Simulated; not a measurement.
# Re4, r2SCAN: a self-consistent calculation at fixed positions

Program: an electronic-structure code (development build), plane waves with its own PAW datasets. The cell matches entry 9008512 of the Crystallography Open Database, at 0.993 times its volume per atom.

## Input

Lengths are in Å, energies in eV and positions fractional. Keys for the starting density, mixing and convergence are left out.

```yaml
crystal:
  lattice:
    - [2.75385228, 0.0, 0.0]
    - [-2.75385228, 4.7698062, 0.0]
    - [0.0, 0.0, 4.44698066]
  atoms:
    - { symbol: Re, position: [0.33333, 0.333335, 0.25] }
    - { symbol: Re, position: [0.33333, 0.833335, 0.25] }
    - { symbol: Re, position: [0.66666, 0.166665, 0.75] }
    - { symbol: Re, position: [0.66666, 0.666665, 0.75] }
kpoints:
  mp_grid: { grid: [7, 4, 4], shift: [0.5, 0.0, 0.0] }
magnetization:
  spin_polarized: false
scf:
  occupations: { method: fermi_dirac, width: 0.0242 }
hamiltonian:
  pseudopotentials: { kind: paw }
  xc: r2scan
basis:
  ecutwfc: 500
```

## Result

- Free energy: -43523.2244 eV per cell, -10880.8061 eV per atom (its zero depends on the PAW datasets)
- Energy extrapolated to zero smearing: -43523.2217 eV per cell
- Valence electrons: 60
- k-points at the start of the run: 45
- Spin: not polarised

Electrons near each atom are the smooth valence density's integral over a sphere (radii in Å: Re 1.40). The spheres may overlap, only waves up to 11 Å⁻¹ are summed, and the values aren't ionic charges.

| Atom | Electrons |
|---|---|
| Re 1 | 13.99 |
| Re 2 | 13.99 |
| Re 3 | 13.99 |
| Re 4 | 13.99 |

Long-wave Fourier components of the smooth valence density, as its integral over the cell times exp(-iG·r), in electrons:

| h k l | d, Å | Re | Im |
|---|---|---|---|
| 1 0 0 | 2.385 | -12.2 | 0.00 |
| 1 -2 0 | 2.385 | -12.2 | 0.00 |
| 0 2 0 | 2.385 | -12.2 | 0.00 |
| 0 0 2 | 2.224 | -21.8 | 0.00 |
| 1 0 1 | 2.102 | -17.1 | 0.00 |
| 1 0 -1 | 2.102 | 17.1 | 0.00 |
| 1 -2 1 | 2.102 | 17.1 | 0.00 |
| 1 -2 -1 | 2.102 | -17.1 | 0.00 |
| 0 2 1 | 2.102 | 17.1 | 0.00 |
| 0 2 -1 | 2.102 | -17.1 | 0.00 |
| 1 0 2 | 1.626 | 5.71 | 0.00 |
| 1 0 -2 | 1.626 | 5.71 | 0.00 |
| 1 -2 2 | 1.626 | 5.70 | 0.00 |
| 1 -2 -2 | 1.626 | 5.70 | 0.00 |

This state isn't known to be the ground state.
